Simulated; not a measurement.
# ZnHf, PBEsol: a self-consistent calculation at fixed positions

Program: an electronic-structure code (development build), plane waves with its own PAW datasets. The cell is a known structure type with other elements put in, at an estimated volume. It was generated, and needn't be a real material.

## Input

Lengths are in Å, energies in eV and positions fractional. Keys for the starting density, mixing and convergence are left out.

```yaml
crystal:
  lattice:
    - [3.360282, 0.0, 0.0]
    - [0.0, 3.360282, 0.0]
    - [0.0, 0.0, 3.360282]
  atoms:
    - { symbol: Zn, position: [0.5, 0.5, 0.5] }
    - { symbol: Hf, position: [0.0, 0.0, 0.0] }
kpoints:
  mp_grid: { grid: [5, 5, 5], shift: [0.5, 0.5, 0.5] }
magnetization:
  spin_polarized: false
scf:
  occupations: { method: fermi_dirac }
  lower_state_search: "off"
hamiltonian:
  pseudopotentials: { kind: paw }
  xc: pbesol
basis:
  ecutwfc: 420
```

## Result

- Free energy: -18879.2913 eV per cell, -9439.6457 eV per atom (its zero depends on the PAW datasets)
- Energy extrapolated to zero smearing: -18879.2779 eV per cell
- Valence electrons: 38
- k-points at the start of the run: 10
- Spin: not polarised

Electrons near each atom are the smooth valence density's integral over a sphere (radii in Å: Zn 1.40, Hf 1.40). The spheres may overlap, only waves up to 11 Å⁻¹ are summed, and the values aren't ionic charges.

| Atom | Electrons |
|---|---|
| Zn 1 | 11.41 |
| Hf 2 | 23.87 |

Long-wave Fourier components of the smooth valence density, as its integral over the cell times exp(-iG·r), in electrons:

| h k l | d, Å | Re | Im |
|---|---|---|---|
| 0 0 1 | 3.360 | 9.61 | 0.00 |
| 0 1 0 | 3.360 | 9.61 | 0.00 |
| 1 0 0 | 3.360 | 9.61 | 0.00 |
| 0 1 1 | 2.376 | 21.7 | 0.00 |
| 0 1 -1 | 2.376 | 21.7 | 0.00 |
| 1 0 1 | 2.376 | 21.7 | 0.00 |
| 1 0 -1 | 2.376 | 21.7 | 0.00 |
| 1 1 0 | 2.376 | 21.7 | 0.00 |
| 1 -1 0 | 2.376 | 21.7 | 0.00 |
| 1 1 1 | 1.940 | 5.59 | 0.00 |
| 1 1 -1 | 1.940 | 5.59 | 0.00 |
| 1 -1 1 | 1.940 | 5.59 | 0.00 |
| 1 -1 -1 | 1.940 | 5.59 | 0.00 |
| 0 0 2 | 1.680 | 15.1 | 0.00 |

This state isn't known to be the ground state.
